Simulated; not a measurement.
# P2LiZn2, PBE: a self-consistent calculation at fixed positions

Program: an electronic-structure code (development build), plane waves with its own PAW datasets. The cell is a known structure type with other elements put in, at an estimated volume. It was generated, and needn't be a real material.

## Input

Lengths are in Å, energies in eV and positions fractional. Keys for the starting density, mixing and convergence are left out.

```yaml
crystal:
  lattice:
    - [3.801985, 0.0, 0.0]
    - [-1.900992, 3.292618, 0.0]
    - [0.0, 0.0, 6.403631]
  atoms:
    - { symbol: P, position: [0.3333, 0.6667, 0.2583] }
    - { symbol: P, position: [0.6667, 0.3333, 0.7417] }
    - { symbol: Li, position: [0.0, 0.0, 0.0] }
    - { symbol: Zn, position: [0.3333, 0.6667, 0.6303] }
    - { symbol: Zn, position: [0.6667, 0.3333, 0.3697] }
kpoints:
  mp_grid: { grid: [6, 6, 3], shift: [0.0, 0.0, 0.5] }
magnetization:
  spin_polarized: false
scf:
  occupations: { method: fermi_dirac, width: 0.0209 }
  lower_state_search: "off"
hamiltonian:
  pseudopotentials: { kind: paw }
  xc: pbe
basis:
  ecutwfc: 420
```

## Result

- Free energy: -8355.3097 eV per cell, -1671.0619 eV per atom (its zero depends on the PAW datasets)
- Energy extrapolated to zero smearing: -8355.3078 eV per cell
- Valence electrons: 37
- k-points at the start of the run: 34
- Spin: not polarised

Electrons near each atom are the smooth valence density's integral over a sphere (radii in Å: P 1.39, Li 1.40, Zn 1.40). The spheres may overlap, only waves up to 11 Å⁻¹ are summed, and the values aren't ionic charges.

| Atom | Electrons |
|---|---|
| P 1 | 4.70 |
| P 2 | 4.70 |
| Li 3 | 2.62 |
| Zn 4 | 11.73 |
| Zn 5 | 11.73 |

Long-wave Fourier components of the smooth valence density, as its integral over the cell times exp(-iG·r), in electrons:

| h k l | d, Å | Re | Im |
|---|---|---|---|
| 0 0 1 | 6.404 | -12.7 | 0.00 |
| 0 1 0 | 3.293 | -9.10 | 0.00 |
| 1 0 0 | 3.293 | -9.10 | 0.00 |
| 1 -1 0 | 3.293 | -9.11 | 0.00 |
| 0 0 2 | 3.202 | -3.39 | 0.00 |
| 0 1 -1 | 2.928 | 15.1 | 0.00 |
| 1 0 1 | 2.928 | 15.1 | 0.00 |
| 1 -1 -1 | 2.928 | 15.1 | 0.00 |
| 0 1 2 | 2.296 | 14.9 | 0.00 |
| 0 1 -2 | 2.296 | -9.26 | 0.00 |
| 1 0 2 | 2.296 | -9.26 | 0.00 |
| 1 0 -2 | 2.296 | 14.9 | 0.00 |
| 1 -1 2 | 2.296 | 14.9 | 0.00 |
| 1 -1 -2 | 2.296 | -9.26 | 0.00 |

This state isn't known to be the ground state.
